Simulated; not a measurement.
# ScNi4Pt8, PBE: a self-consistent calculation at fixed positions

Program: an electronic-structure code (development build), plane waves with its own PAW datasets. The cell is a slab in vacuum. It was generated, and needn't be a real material.

## Input

Lengths are in Å, energies in eV and positions fractional. Keys for the starting density, mixing and convergence are left out.

```yaml
crystal:
  lattice:
    - [6.577489, 0.0, 0.0]
    - [1.810289, 4.872474, 0.0]
    - [0.0, 0.0, 16.626539]
  atoms:
    - { symbol: Sc, position: [0.031441, 0.334909, 0.26105] }
    - { symbol: Ni, position: [0.485058, 0.351542, 0.27239], spin: 2.0 }
    - { symbol: Ni, position: [0.992339, 0.58482, 0.068686], spin: 2.0 }
    - { symbol: Ni, position: [0.501183, 0.87623, 0.273833], spin: 2.0 }
    - { symbol: Ni, position: [0.999607, 0.133418, 0.093789], spin: 2.0 }
    - { symbol: Pt, position: [0.825925, 0.975076, 0.185501] }
    - { symbol: Pt, position: [0.797946, 0.9659, 0.355926] }
    - { symbol: Pt, position: [0.220086, 0.733875, 0.346171] }
    - { symbol: Pt, position: [0.191018, 0.766944, 0.182741] }
    - { symbol: Pt, position: [0.29977, 0.702158, 0.02029] }
    - { symbol: Pt, position: [0.365688, 0.202265, 0.160086] }
    - { symbol: Pt, position: [0.689134, 0.51394, 0.136635] }
    - { symbol: Pt, position: [0.680668, 0.970195, 0.015489] }
kpoints:
  mp_grid: { grid: [3, 4, 1], shift: [0.0, 0.0, 0.0] }
magnetization:
  spin_polarized: true
scf:
  occupations: { method: fermi_dirac }
hamiltonian:
  pseudopotentials: { kind: paw }
  xc: pbe
basis:
  ecutwfc: 420
```

## Result

- Free energy: -125670.0259 eV per cell, -9666.9251 eV per atom (its zero depends on the PAW datasets)
- Energy extrapolated to zero smearing: -125669.6636 eV per cell
- Valence electrons: 227
- k-points at the start of the run: 7
- Spin: collinear

Electrons near each atom are the smooth valence density's integral over a sphere (radii in Å: Sc 1.40, Ni 1.38, Pt 1.40). The spheres may overlap, only waves up to 11 Å⁻¹ are summed, and the values aren't ionic charges. The spin moments are the program's own, from other spheres that don't overlap.

| Atom | Electrons | Spin moment, μB |
|---|---|---|
| Sc 1 | 9.36 | -0.03 |
| Ni 2 | 17.76 | 0.71 |
| Ni 3 | 17.68 | 0.76 |
| Ni 4 | 17.57 | 0.74 |
| Ni 5 | 18.02 | 0.50 |
| Pt 6 | 17.30 | 0.16 |
| Pt 7 | 16.79 | 0.19 |
| Pt 8 | 16.88 | 0.19 |
| Pt 9 | 17.26 | 0.16 |
| Pt 10 | 16.68 | 0.23 |
| Pt 11 | 16.99 | 0.18 |
| Pt 12 | 16.85 | 0.13 |
| Pt 13 | 16.63 | 0.21 |

Long-wave Fourier components of the smooth valence density, as its integral over the cell times exp(-iG·r), in electrons:

| h k l | d, Å | Re | Im |
|---|---|---|---|
| 0 0 1 | 16.627 | 74.5 | -156 |
| 0 0 2 | 8.313 | -34.6 | -49.7 |
| 1 0 0 | 6.166 | 1.82 | -1.37 |
| 1 0 1 | 5.781 | 9.34 | 7.02 |
| 1 0 -1 | 5.781 | 16.6 | -1.70 |
| 0 0 3 | 5.542 | 17.6 | -13.8 |
| 1 0 2 | 4.952 | 26.0 | -12.7 |
| 1 0 -2 | 4.952 | 20.2 | 28.1 |
| 0 1 0 | 4.872 | 23.2 | 25.9 |
| 1 1 0 | 4.702 | 18.5 | 31.7 |
| 0 1 1 | 4.676 | 6.25 | -11.1 |
| 0 1 -1 | 4.676 | -11.3 | 20.4 |
| 1 1 1 | 4.524 | 16.6 | -15.1 |
| 1 1 -1 | 4.524 | -21.6 | 12.0 |

This state isn't known to be the ground state.
